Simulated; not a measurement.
# Sb2Te4Sn, PBEsol with spin-orbit coupling: a self-consistent calculation at fixed positions

Program: an electronic-structure code (development build), plane waves with its own PAW datasets. The cell is a crystal's, with a point defect. It was generated, and needn't be a real material.

## Input

Lengths are in Å, energies in eV and positions fractional. Keys for the starting density, mixing and convergence are left out.

```yaml
crystal:
  lattice:
    - [4.152662, -0.033402, 0.077307]
    - [-2.105258, 3.708659, -0.064142]
    - [-1.836653, 1.152435, 13.124953]
  atoms:
    - { symbol: Sb, position: [0.470533, 0.586208, 0.296905] }
    - { symbol: Sb, position: [0.573189, 0.423289, 0.703895] }
    - { symbol: Te, position: [0.154632, 0.849411, 0.440663] }
    - { symbol: Te, position: [0.866561, 0.161545, 0.559666] }
    - { symbol: Te, position: [0.97775, 0.989743, 0.996214] }
    - { symbol: Sn, position: [0.272691, 0.705148, 0.855728] }
    - { symbol: Te, position: [0.724073, 0.279861, 0.147331] }
kpoints:
  mp_grid: { grid: [5, 5, 2], shift: [0.0, 0.0, 0.0] }
magnetization:
  noncollinear: true
  spin_orbit: true
scf:
  occupations: { method: methfessel_paxton, width: 0.0103 }
hamiltonian:
  pseudopotentials: { kind: paw_fr }
  xc: pbesol
basis:
  ecutwfc: 420
```

## Result

- Free energy: -46389.0003 eV per cell, -6627.0000 eV per atom (its zero depends on the PAW datasets)
- Energy extrapolated to zero smearing: -46389.0003 eV per cell
- Valence electrons: 108
- k-points at the start of the run: 26
- Spin: spinor wavefunctions, with every site's spin moment under 0.01 μB

Electrons near each atom are the smooth valence density's integral over a sphere (radii in Å: Sb 1.40, Te 1.40, Sn 1.40). The spheres may overlap, only waves up to 11 Å⁻¹ are summed, and the values aren't ionic charges.

| Atom | Electrons |
|---|---|
| Sb 1 | 12.98 |
| Sb 2 | 13.03 |
| Te 3 | 14.17 |
| Te 4 | 14.11 |
| Te 5 | 14.06 |
| Sn 6 | 12.15 |
| Te 7 | 14.02 |

Long-wave Fourier components of the smooth valence density, as its integral over the cell times exp(-iG·r), in electrons:

| h k l | d, Å | Re | Im |
|---|---|---|---|
| 0 0 1 | 13.164 | -4.02 | -1.30 |
| 0 0 2 | 6.582 | 5.82 | -0.92 |
| 0 0 3 | 4.388 | -1.84 | 0.73 |
| 0 1 0 | 3.680 | 0.52 | -0.82 |
| 0 1 1 | 3.620 | 2.34 | -0.66 |
| 1 -1 -1 | 3.613 | 0.93 | 0.79 |
| 1 -1 0 | 3.607 | -1.01 | -0.33 |
| 1 0 0 | 3.587 | 1.87 | 4.60 |
| 1 0 -1 | 3.520 | -1.49 | 0.45 |
| 0 1 -1 | 3.473 | 1.37 | 0.72 |
| 1 0 1 | 3.405 | 5.17 | 3.97 |
| 1 -1 -2 | 3.374 | 1.02 | -0.17 |
| 1 -1 1 | 3.358 | 2.41 | 1.48 |
| 0 1 2 | 3.327 | -1.04 | 1.21 |

This state isn't known to be the ground state.
